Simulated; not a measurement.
# C6B2La2, revPBE: a self-consistent calculation at fixed positions

Program: an electronic-structure code (development build), plane waves with its own PAW datasets. The cell is a known structure type with other elements put in, at an estimated volume. It was generated, and needn't be a real material.

## Input

Lengths are in Å, energies in eV and positions fractional. Keys for the starting density, mixing and convergence are left out.

```yaml
crystal:
  lattice:
    - [2.045115, 3.542242, 0.0]
    - [-2.045115, 3.542242, 0.0]
    - [0.0, 0.0, 8.53945]
  atoms:
    - { symbol: C, position: [0.148, 0.148, 0.25] }
    - { symbol: C, position: [0.852, 0.296, 0.75] }
    - { symbol: C, position: [0.704, 0.148, 0.25] }
    - { symbol: C, position: [0.852, 0.852, 0.75] }
    - { symbol: C, position: [0.148, 0.704, 0.25] }
    - { symbol: C, position: [0.296, 0.852, 0.75] }
    - { symbol: B, position: [0.3333, 0.3334, 0.25] }
    - { symbol: B, position: [0.6666, 0.6667, 0.75] }
    - { symbol: La, position: [0.0, 0.0, 0.0] }
    - { symbol: La, position: [0.0, 0.0, 0.5] }
kpoints:
  mp_grid: { grid: [5, 5, 2], shift: [0.0, 0.0, 0.0] }
magnetization:
  spin_polarized: false
scf:
  occupations: { method: cold, width: 0.144 }
  lower_state_search: "off"
hamiltonian:
  pseudopotentials: { kind: paw }
  xc: revpbe
basis:
  ecutwfc: 420
```

## Result

- Free energy: -14322.1138 eV per cell, -1432.2114 eV per atom (its zero depends on the PAW datasets)
- Energy extrapolated to zero smearing: -14322.1078 eV per cell
- Valence electrons: 52
- k-points at the start of the run: 18
- Spin: not polarised

Electrons near each atom are the smooth valence density's integral over a sphere (radii in Å: C 1.06, B 1.15, La 1.40). The spheres may overlap, only waves up to 11 Å⁻¹ are summed, and the values aren't ionic charges.

| Atom | Electrons |
|---|---|
| C 1 | 4.27 |
| C 2 | 4.27 |
| C 3 | 4.27 |
| C 4 | 4.27 |
| C 5 | 4.27 |
| C 6 | 4.27 |
| B 7 | 5.33 |
| B 8 | 5.33 |
| La 9 | 8.72 |
| La 10 | 8.72 |

Long-wave Fourier components of the smooth valence density, as its integral over the cell times exp(-iG·r), in electrons:

| h k l | d, Å | Re | Im |
|---|---|---|---|
| 0 0 2 | 4.270 | -10.3 | 0.00 |
| 0 1 0 | 3.542 | 14.0 | 0.00 |
| 1 0 0 | 3.542 | 14.0 | 0.00 |
| 1 1 0 | 3.542 | 14.0 | 0.00 |
| 0 1 1 | 3.272 | -6.33 | 0.00 |
| 0 1 -1 | 3.272 | 6.33 | 0.00 |
| 1 0 1 | 3.272 | -6.33 | 0.00 |
| 1 0 -1 | 3.272 | 6.33 | 0.00 |
| 1 1 1 | 3.272 | 6.33 | 0.00 |
| 1 1 -1 | 3.272 | -6.33 | 0.00 |
| 0 1 2 | 2.726 | 4.58 | 0.00 |
| 0 1 -2 | 2.726 | 4.58 | 0.00 |
| 1 0 2 | 2.726 | 4.58 | 0.00 |
| 1 0 -2 | 2.726 | 4.58 | 0.00 |

This state isn't known to be the ground state.
